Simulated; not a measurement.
# ZnPtC6N6, a composed functional: a self-consistent calculation at fixed positions

Program: an electronic-structure code (development build), plane waves with its own PAW datasets. The cell is strained, with displaced atoms. It was generated, and needn't be a real material.

## Input

Lengths are in Å, energies in eV and positions fractional. Keys for the starting density, mixing and convergence are left out.

```yaml
crystal:
  lattice:
    - [-0.01907846, 5.37837978, 5.38973283]
    - [5.33066781, 0.03049933, 5.34015504]
    - [5.34655539, 5.34468956, 0.01461176]
  atoms:
    - { symbol: Zn, position: [0.49993573, 0.49618055, 0.50568511] }
    - { symbol: Pt, position: [0.99685328, 0.00684634, 0.00082874] }
    - { symbol: C, position: [0.17706788, 0.20433912, 0.80468395] }
    - { symbol: C, position: [0.80916285, 0.80870881, 0.19778717] }
    - { symbol: C, position: [0.81021358, 0.19006181, 0.20161774] }
    - { symbol: C, position: [0.18827961, 0.80133714, 0.80713722] }
    - { symbol: C, position: [0.18426742, 0.79701948, 0.19502481] }
    - { symbol: C, position: [0.80688256, 0.19742739, 0.81125265] }
    - { symbol: "N", position: [0.29747788, 0.30535205, 0.7035076] }
    - { symbol: "N", position: [0.71072912, 0.68648734, 0.29001263] }
    - { symbol: "N", position: [0.70910317, 0.29976798, 0.27864041] }
    - { symbol: "N", position: [0.29395778, 0.70540772, 0.71008245] }
    - { symbol: "N", position: [0.29615824, 0.70136919, 0.30181076] }
    - { symbol: "N", position: [0.71447401, 0.30155538, 0.68966793] }
kpoints:
  mp_grid: { grid: [3, 3, 3], shift: [0.0, 0.5, 0.0] }
magnetization:
  spin_polarized: false
scf:
  occupations: { method: fermi_dirac }
  lower_state_search: "off"
hamiltonian:
  pseudopotentials: { kind: paw }
  xc: { exchange: { b88: 0.73, slater: 0.27 }, correlation: lyp }
basis:
  ecutwfc: 420
```

## Result

- Free energy: -19500.8224 eV per cell, -1392.9159 eV per atom (its zero depends on the PAW datasets)
- Energy extrapolated to zero smearing: -19500.8224 eV per cell
- Valence electrons: 84
- k-points at the start of the run: 14
- Spin: not polarised

Electrons near each atom are the smooth valence density's integral over a sphere (radii in Å: Zn 1.40, Pt 1.40, C 1.06, N 1.02). The spheres may overlap, only waves up to 11 Å⁻¹ are summed, and the values aren't ionic charges.

| Atom | Electrons |
|---|---|
| Zn 1 | 11.28 |
| Pt 2 | 17.54 |
| C 3 | 4.52 |
| C 4 | 4.49 |
| C 5 | 5.29 |
| C 6 | 5.12 |
| C 7 | 4.58 |
| C 8 | 4.69 |
| N 9 | 5.23 |
| N 10 | 5.21 |
| N 11 | 5.72 |
| N 12 | 5.64 |
| N 13 | 5.26 |
| N 14 | 5.33 |

Long-wave Fourier components of the smooth valence density, as its integral over the cell times exp(-iG·r), in electrons:

| h k l | d, Å | Re | Im |
|---|---|---|---|
| 1 0 0 | 6.218 | 5.59 | 0.68 |
| 1 1 1 | 6.188 | 4.27 | -0.31 |
| 0 0 1 | 6.166 | 4.26 | -0.05 |
| 0 1 0 | 6.141 | 2.66 | -0.93 |
| 1 1 0 | 5.357 | 44.2 | -0.23 |
| 0 1 1 | 5.348 | 43.2 | -0.74 |
| 1 0 1 | 5.346 | 44.0 | 0.13 |
| 2 1 1 | 3.807 | 15.2 | -0.13 |
| 1 0 -1 | 3.797 | 13.5 | 0.73 |
| 1 -1 0 | 3.782 | 13.7 | 0.79 |
| 1 1 2 | 3.780 | 13.6 | -0.93 |
| 1 2 1 | 3.773 | 14.3 | -0.93 |
| 0 1 -1 | 3.762 | 14.5 | 0.13 |
| 2 1 0 | 3.246 | 5.04 | -0.16 |

This state isn't known to be the ground state.
